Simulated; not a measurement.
# Si2Mo10B4, PBE: a self-consistent calculation at fixed positions

Program: an electronic-structure code (development build), plane waves with its own PAW datasets. The cell matches entry 1510768 of the Crystallography Open Database, at 1.023 times its volume per atom.

## Input

Lengths are in Å, energies in eV and positions fractional. Keys for the starting density, mixing and convergence are left out.

```yaml
crystal:
  lattice:
    - [0.0, 6.058192, 0.0]
    - [6.058192, 0.0, 0.0]
    - [3.029096, 3.029096, -5.557457]
  atoms:
    - { symbol: Si, position: [0.25, 0.25, 0.5] }
    - { symbol: Si, position: [0.75, 0.75, 0.5] }
    - { symbol: Mo, position: [0.803, 0.303, 0.714] }
    - { symbol: Mo, position: [0.303, 0.483, 0.714] }
    - { symbol: Mo, position: [0.483, 0.983, 0.714] }
    - { symbol: Mo, position: [0.983, 0.803, 0.714] }
    - { symbol: Mo, position: [0.697, 0.517, 0.286] }
    - { symbol: Mo, position: [0.197, 0.697, 0.286] }
    - { symbol: Mo, position: [0.017, 0.197, 0.286] }
    - { symbol: Mo, position: [0.517, 0.017, 0.286] }
    - { symbol: Mo, position: [0.0, 0.0, 0.0] }
    - { symbol: Mo, position: [0.5, 0.5, 0.0] }
    - { symbol: B, position: [0.875, 0.375, 0.0] }
    - { symbol: B, position: [0.375, 0.125, 0.0] }
    - { symbol: B, position: [0.125, 0.625, 1.0] }
    - { symbol: B, position: [0.625, 0.875, 0.0] }
kpoints:
  mp_grid: { grid: [4, 4, 3], shift: [0.0, 0.0, 0.0] }
magnetization:
  spin_polarized: false
scf:
  occupations: { method: fermi_dirac }
  lower_state_search: "off"
hamiltonian:
  pseudopotentials: { kind: paw }
  xc: pbe
basis:
  ecutwfc: 420
```

## Result

- Free energy: -51462.1506 eV per cell, -3216.3844 eV per atom (its zero depends on the PAW datasets)
- Energy extrapolated to zero smearing: -51461.9901 eV per cell
- Valence electrons: 160
- k-points at the start of the run: 17
- Spin: not polarised

Electrons near each atom are the smooth valence density's integral over a sphere (radii in Å: Si 1.40, Mo 1.40, B 1.15). The spheres may overlap, only waves up to 11 Å⁻¹ are summed, and the values aren't ionic charges.

| Atom | Electrons |
|---|---|
| Si 1 | 4.11 |
| Si 2 | 4.11 |
| Mo 3 | 12.87 |
| Mo 4 | 12.87 |
| Mo 5 | 12.87 |
| Mo 6 | 12.87 |
| Mo 7 | 12.87 |
| Mo 8 | 12.87 |
| Mo 9 | 12.87 |
| Mo 10 | 12.87 |
| Mo 11 | 13.02 |
| Mo 12 | 13.02 |
| B 13 | 3.04 |
| B 14 | 3.04 |
| B 15 | 3.04 |
| B 16 | 3.04 |

Long-wave Fourier components of the smooth valence density, as its integral over the cell times exp(-iG·r), in electrons:

| h k l | d, Å | Re | Im |
|---|---|---|---|
| 0 0 1 | 5.558 | 6.31 | 0.00 |
| 1 1 1 | 4.284 | -2.84 | 0.00 |
| 1 -1 0 | 4.284 | -2.84 | 0.00 |
| 1 1 0 | 3.393 | 15.6 | 0.00 |
| 1 -1 1 | 3.393 | 15.6 | 0.00 |
| 1 -1 -1 | 3.393 | 15.6 | 0.00 |
| 1 1 2 | 3.393 | 15.6 | 0.00 |
| 0 2 1 | 3.029 | -8.63 | 0.00 |
| 2 0 1 | 3.029 | -8.63 | 0.00 |
| 0 0 2 | 2.779 | -30.1 | 0.00 |
| 0 2 0 | 2.660 | 17.0 | 0.00 |
| 0 2 2 | 2.660 | 17.0 | 0.00 |
| 2 0 0 | 2.660 | 17.0 | 0.00 |
| 2 0 2 | 2.660 | 17.0 | 0.00 |

This state isn't known to be the ground state.
